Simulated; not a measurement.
# RuB2, r2SCAN: a self-consistent calculation at fixed positions

Program: an electronic-structure code (development build), plane waves with its own PAW datasets. The cell is a known structure type with other elements put in, at an estimated volume. It was generated, and needn't be a real material.

## Input

Lengths are in Å, energies in eV and positions fractional. Keys for the starting density, mixing and convergence are left out.

```yaml
crystal:
  lattice:
    - [3.038263, 0.0, 0.0]
    - [-1.519132, 2.631215, 0.0]
    - [0.0, 0.0, 3.068575]
  atoms:
    - { symbol: Ru, position: [0.0, 0.0, 0.0] }
    - { symbol: B, position: [0.33333, 0.66667, 0.5] }
    - { symbol: B, position: [0.66666, 0.33333, 0.5] }
kpoints:
  mp_grid: { grid: [7, 7, 6], shift: [0.0, 0.0, 0.0] }
magnetization:
  spin_polarized: false
scf:
  occupations: { method: fermi_dirac, width: 0.0249 }
  lower_state_search: "off"
hamiltonian:
  pseudopotentials: { kind: paw }
  xc: r2scan
basis:
  ecutwfc: 500
```

## Result

- Free energy: -6203.2150 eV per cell, -2067.7383 eV per atom (its zero depends on the PAW datasets)
- Energy extrapolated to zero smearing: -6203.2123 eV per cell
- Valence electrons: 22
- k-points at the start of the run: 32
- Spin: not polarised

Electrons near each atom are the smooth valence density's integral over a sphere (radii in Å: Ru 1.40, B 1.15). The spheres may overlap, only waves up to 11 Å⁻¹ are summed, and the values aren't ionic charges.

| Atom | Electrons |
|---|---|
| Ru 1 | 15.67 |
| B 2 | 3.49 |
| B 3 | 3.49 |

Long-wave Fourier components of the smooth valence density, as its integral over the cell times exp(-iG·r), in electrons:

| h k l | d, Å | Re | Im |
|---|---|---|---|
| 0 0 1 | 3.069 | 7.01 | 0.00 |
| 0 1 0 | 2.631 | 7.38 | 0.00 |
| 1 0 0 | 2.631 | 7.38 | 0.00 |
| 1 -1 0 | 2.631 | 7.38 | 0.00 |
| 0 1 1 | 1.997 | 6.27 | 0.00 |
| 0 1 -1 | 1.997 | 6.27 | 0.00 |
| 1 0 1 | 1.997 | 6.27 | 0.00 |
| 1 0 -1 | 1.997 | 6.27 | 0.00 |
| 1 -1 1 | 1.997 | 6.27 | 0.00 |
| 1 -1 -1 | 1.997 | 6.27 | 0.00 |
| 0 0 2 | 1.534 | 3.59 | 0.00 |
| 1 1 0 | 1.519 | 3.31 | 0.00 |
| 1 -2 0 | 1.519 | 3.31 | 0.00 |
| 2 -1 0 | 1.519 | 3.31 | 0.00 |

This state isn't known to be the ground state.
